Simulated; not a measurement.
# Mn4Ir4Ge4, PBE: a self-consistent calculation at fixed positions

Program: an electronic-structure code (development build), plane waves with its own PAW datasets. The cell is a known structure type with other elements put in, at an estimated volume. It was generated, and needn't be a real material.

## Input

Lengths are in Å, energies in eV and positions fractional. Keys for the starting density, mixing and convergence are left out.

```yaml
crystal:
  lattice:
    - [6.309911, 0.0, 0.0]
    - [0.0, 3.804735, 0.0]
    - [0.0, 0.0, 7.244746]
  atoms:
    - { symbol: Mn, position: [0.9746, 0.25, 0.6787], spin: 4.5 }
    - { symbol: Mn, position: [0.5254, 0.75, 0.1787], spin: 4.5 }
    - { symbol: Mn, position: [0.4746, 0.25, 0.8213], spin: 4.5 }
    - { symbol: Mn, position: [0.0254, 0.75, 0.3213], spin: 4.5 }
    - { symbol: Ir, position: [0.355, 0.25, 0.4382], spin: 1.0 }
    - { symbol: Ir, position: [0.145, 0.75, 0.9382], spin: 1.0 }
    - { symbol: Ir, position: [0.855, 0.25, 0.0618], spin: 1.0 }
    - { symbol: Ir, position: [0.645, 0.75, 0.5618], spin: 1.0 }
    - { symbol: Ge, position: [0.7389, 0.25, 0.3753] }
    - { symbol: Ge, position: [0.7611, 0.75, 0.8753] }
    - { symbol: Ge, position: [0.2389, 0.25, 0.1247] }
    - { symbol: Ge, position: [0.2611, 0.75, 0.6247] }
kpoints:
  mp_grid: { grid: [3, 5, 3], shift: [0.0, 0.0, 0.5] }
magnetization:
  spin_polarized: true
scf:
  occupations: { method: fermi_dirac, width: 0.1277 }
hamiltonian:
  pseudopotentials: { kind: paw }
  xc: pbe
basis:
  ecutwfc: 420
```

## Result

- Free energy: -80518.6195 eV per cell, -6709.8850 eV per atom (its zero depends on the PAW datasets)
- Energy extrapolated to zero smearing: -80518.4369 eV per cell
- Valence electrons: 184
- k-points at the start of the run: 12
- Spin: collinear
- Total spin moment of the cell: about 14.2 μB

Electrons near each atom are the smooth valence density's integral over a sphere (radii in Å: Mn 1.40, Ir 1.40, Ge 1.40). The spheres may overlap, only waves up to 11 Å⁻¹ are summed, and the values aren't ionic charges. The spin moments are the program's own, from other spheres that don't overlap.

| Atom | Electrons | Spin moment, μB |
|---|---|---|
| Mn 1 | 14.30 | 3.41 |
| Mn 2 | 14.30 | 3.41 |
| Mn 3 | 14.30 | 3.41 |
| Mn 4 | 14.30 | 3.41 |
| Ir 5 | 16.30 | 0.14 |
| Ir 6 | 16.30 | 0.14 |
| Ir 7 | 16.30 | 0.14 |
| Ir 8 | 16.30 | 0.14 |
| Ge 9 | 13.72 | -0.05 |
| Ge 10 | 13.72 | -0.05 |
| Ge 11 | 13.72 | -0.05 |
| Ge 12 | 13.72 | -0.05 |

Long-wave Fourier components of the smooth valence density, as its integral over the cell times exp(-iG·r), in electrons:

| h k l | d, Å | Re | Im |
|---|---|---|---|
| 1 0 1 | 4.758 | 11.4 | 0.00 |
| 1 0 -1 | 4.758 | 11.4 | 0.00 |
| 0 0 2 | 3.622 | 4.83 | 0.00 |
| 0 1 1 | 3.369 | -5.92 | 0.00 |
| 0 1 -1 | 3.369 | 5.92 | 0.00 |
| 2 0 0 | 3.155 | -9.30 | 0.00 |
| 1 0 2 | 3.142 | -11.1 | 0.00 |
| 1 0 -2 | 3.142 | 11.1 | 0.00 |
| 1 1 1 | 2.972 | -1.11 | 0.00 |
| 1 1 -1 | 2.972 | -1.11 | 0.00 |
| 1 -1 1 | 2.972 | 1.11 | 0.00 |
| 1 -1 -1 | 2.972 | 1.11 | 0.00 |
| 2 0 1 | 2.893 | -1.08 | 0.00 |
| 2 0 -1 | 2.893 | 1.08 | 0.00 |

This state isn't known to be the ground state.
